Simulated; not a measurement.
# F4GaInFe, r2SCAN +U with spin-orbit coupling: a self-consistent calculation at fixed positions

Program: an electronic-structure code (development build), plane waves with its own PAW datasets. The cell is a known structure type with other elements put in, at an estimated volume. It was generated, and needn't be a real material.

## Input

Lengths are in Å, energies in eV and positions fractional. Keys for the starting density, mixing and convergence are left out.

```yaml
crystal:
  lattice:
    - [3.412111, 0.0, 0.0]
    - [-1.706055, 2.954975, 0.0]
    - [0.0, 0.0, 11.09045]
  atoms:
    - { symbol: F, position: [0.0, 0.0, 0.342] }
    - { symbol: F, position: [0.3333, 0.6667, 0.102] }
    - { symbol: Ga, position: [0.3333, 0.6667, 0.286] }
    - { symbol: In, position: [0.3333, 0.6667, 0.804] }
    - { symbol: Fe, position: [0.0, 0.0, 0.537], spin: 4, spin_axis: [0.0, 0.0, 1.0] }
    - { symbol: F, position: [0.6667, 0.3333, 0.923] }
    - { symbol: F, position: [0.3333, 0.6667, 0.611] }
kpoints:
  mp_grid: { grid: [6, 6, 2], shift: [0.0, 0.0, 0.5] }
magnetization:
  noncollinear: true
  spin_orbit: true
scf:
  occupations: { method: fermi_dirac }
hamiltonian:
  pseudopotentials: { kind: paw_fr }
  xc: r2scan
  hubbard:
    projectors: all-electron-ortho-atomic
    sites: [{ species: Fe, l: d, u_eff: 3.77 }]
basis:
  ecutwfc: 500
```

## Result

- Free energy: -17109.7243 eV per cell, -2444.2463 eV per atom (its zero depends on the PAW datasets)
- Energy extrapolated to zero smearing: -17109.6863 eV per cell
- Valence electrons: 70
- k-points at the start of the run: 36
- Spin: spinor wavefunctions
- Total spin moment of the cell: about (0.0, 0.0, 3.2) μB

Electrons near each atom are the smooth valence density's integral over a sphere (radii in Å: F 0.96, Ga 1.40, In 1.40, Fe 1.40). The spheres may overlap, only waves up to 11 Å⁻¹ are summed, and the values aren't ionic charges. The spin moments are the program's own, under a smooth weight round each atom that overlaps its neighbours', so an atom can show some of a neighbour's spin and they needn't add up to the total.

| Atom | Electrons | Spin moment (x, y, z), μB |
|---|---|---|
| F 1 | 6.77 | 0.00, 0.00, 0.11 |
| F 2 | 6.60 | 0.00, 0.00, 0.03 |
| Ga 3 | 11.92 | 0.00, 0.00, 0.06 |
| In 4 | 11.27 | 0.00, 0.00, -0.01 |
| Fe 5 | 15.22 | 0.00, 0.00, 2.75 |
| F 6 | 6.65 | 0.00, 0.00, -0.01 |
| F 7 | 6.78 | 0.00, 0.00, 0.22 |

Eigenvalues of the Hubbard occupation matrices (spin and orbital together):

- Fe 5 3d: 0.02 0.02 0.02 0.93 0.93 0.99 0.99 0.99 0.99 0.99

Long-wave Fourier components of the smooth valence density, as its integral over the cell times exp(-iG·r), in electrons:

| h k l | d, Å | Re | Im |
|---|---|---|---|
| 0 0 1 | 11.091 | -11.1 | 0.74 |
| 0 0 2 | 5.545 | -1.42 | 3.68 |
| 0 0 3 | 3.697 | -3.43 | 15.3 |
| 0 1 0 | 2.955 | 0.51 | 18.9 |
| 1 0 0 | 2.955 | 0.51 | -18.9 |
| 1 -1 0 | 2.955 | 0.49 | 18.9 |
| 0 1 1 | 2.855 | -12.9 | -5.99 |
| 0 1 -1 | 2.855 | -19.9 | -1.36 |
| 1 0 1 | 2.855 | -19.9 | 1.36 |
| 1 0 -1 | 2.855 | -12.9 | 5.99 |
| 1 -1 1 | 2.855 | -12.9 | -5.98 |
| 1 -1 -1 | 2.855 | -20.0 | -1.36 |
| 0 0 4 | 2.773 | -1.38 | -26.2 |
| 0 1 2 | 2.608 | 16.5 | -12.7 |

This state isn't known to be the ground state.
